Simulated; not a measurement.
# Mn3Al6H6, PBE: a self-consistent calculation at fixed positions

Program: an electronic-structure code (development build), plane waves with its own PAW datasets. The cell is a slab in vacuum. It was generated, and needn't be a real material.

## Input

Lengths are in Å, energies in eV and positions fractional. Keys for the starting density, mixing and convergence are left out.

```yaml
crystal:
  lattice:
    - [6.03725, 0.0, 0.0]
    - [0.940193, 3.371189, 0.0]
    - [0.0, 0.0, 18.705293]
  atoms:
    - { symbol: Mn, position: [0.097643, 0.13305, 0.048281] }
    - { symbol: Mn, position: [0.36746, 0.5225, 0.188291] }
    - { symbol: Mn, position: [0.645192, 0.920608, 0.330146] }
    - { symbol: Al, position: [0.018308, 0.695562, 0.126504] }
    - { symbol: Al, position: [0.302411, 0.069961, 0.265211] }
    - { symbol: Al, position: [0.576673, 0.468894, 0.40969] }
    - { symbol: Al, position: [0.439341, 0.962831, 0.109253] }
    - { symbol: Al, position: [0.714471, 0.360567, 0.249574] }
    - { symbol: Al, position: [0.995727, 0.753308, 0.388576] }
    - { symbol: H, position: [0.58803, 0.373332, 0.016358] }
    - { symbol: H, position: [0.862908, 0.767094, 0.156676] }
    - { symbol: H, position: [0.140783, 0.150647, 0.297099] }
    - { symbol: H, position: [0.606955, 0.880204, 0.078824] }
    - { symbol: H, position: [0.875975, 0.278462, 0.217893] }
    - { symbol: H, position: [0.15343, 0.67437, 0.360783] }
kpoints:
  mp_grid: { grid: [3, 5, 1], shift: [0.0, 0.0, 0.0] }
magnetization:
  spin_polarized: false
scf:
  occupations: { method: fermi_dirac }
  lower_state_search: "off"
hamiltonian:
  pseudopotentials: { kind: paw }
  xc: pbe
basis:
  ecutwfc: 420
```

## Result

- Free energy: -14982.1313 eV per cell, -998.8088 eV per atom (its zero depends on the PAW datasets)
- Energy extrapolated to zero smearing: -14981.8262 eV per cell
- Valence electrons: 69
- k-points at the start of the run: 8
- Spin: not polarised

Electrons near each atom are the smooth valence density's integral over a sphere (radii in Å: Mn 1.40, Al 1.40, H 0.66). The spheres may overlap, only waves up to 11 Å⁻¹ are summed, and the values aren't ionic charges.

| Atom | Electrons |
|---|---|
| Mn 1 | 14.36 |
| Mn 2 | 15.06 |
| Mn 3 | 15.04 |
| Al 4 | 3.10 |
| Al 5 | 3.08 |
| Al 6 | 2.03 |
| Al 7 | 3.04 |
| Al 8 | 3.04 |
| Al 9 | 2.64 |
| H 10 | 0.48 |
| H 11 | 0.92 |
| H 12 | 0.90 |
| H 13 | 0.87 |
| H 14 | 0.90 |
| H 15 | 0.92 |

Long-wave Fourier components of the smooth valence density, as its integral over the cell times exp(-iG·r), in electrons:

| h k l | d, Å | Re | Im |
|---|---|---|---|
| 0 0 1 | 18.705 | 13.7 | -48.3 |
| 0 0 2 | 9.353 | -10.1 | -6.68 |
| 0 0 3 | 6.235 | 9.95 | -7.99 |
| 1 0 0 | 5.815 | -6.36 | -5.92 |
| 1 0 1 | 5.553 | 7.47 | -4.18 |
| 1 0 -1 | 5.553 | 11.3 | -26.2 |
| 1 0 2 | 4.939 | -1.72 | -9.84 |
| 1 0 -2 | 4.939 | 35.0 | 2.09 |
| 0 0 4 | 4.676 | -3.53 | -11.4 |
| 1 0 3 | 4.253 | 3.11 | 1.53 |
| 1 0 -3 | 4.253 | 7.50 | 23.2 |
| 0 0 5 | 3.741 | 4.64 | 1.62 |
| 1 0 4 | 3.644 | 13.1 | -14.9 |
| 1 0 -4 | 3.644 | -4.10 | 3.62 |

This state isn't known to be the ground state.
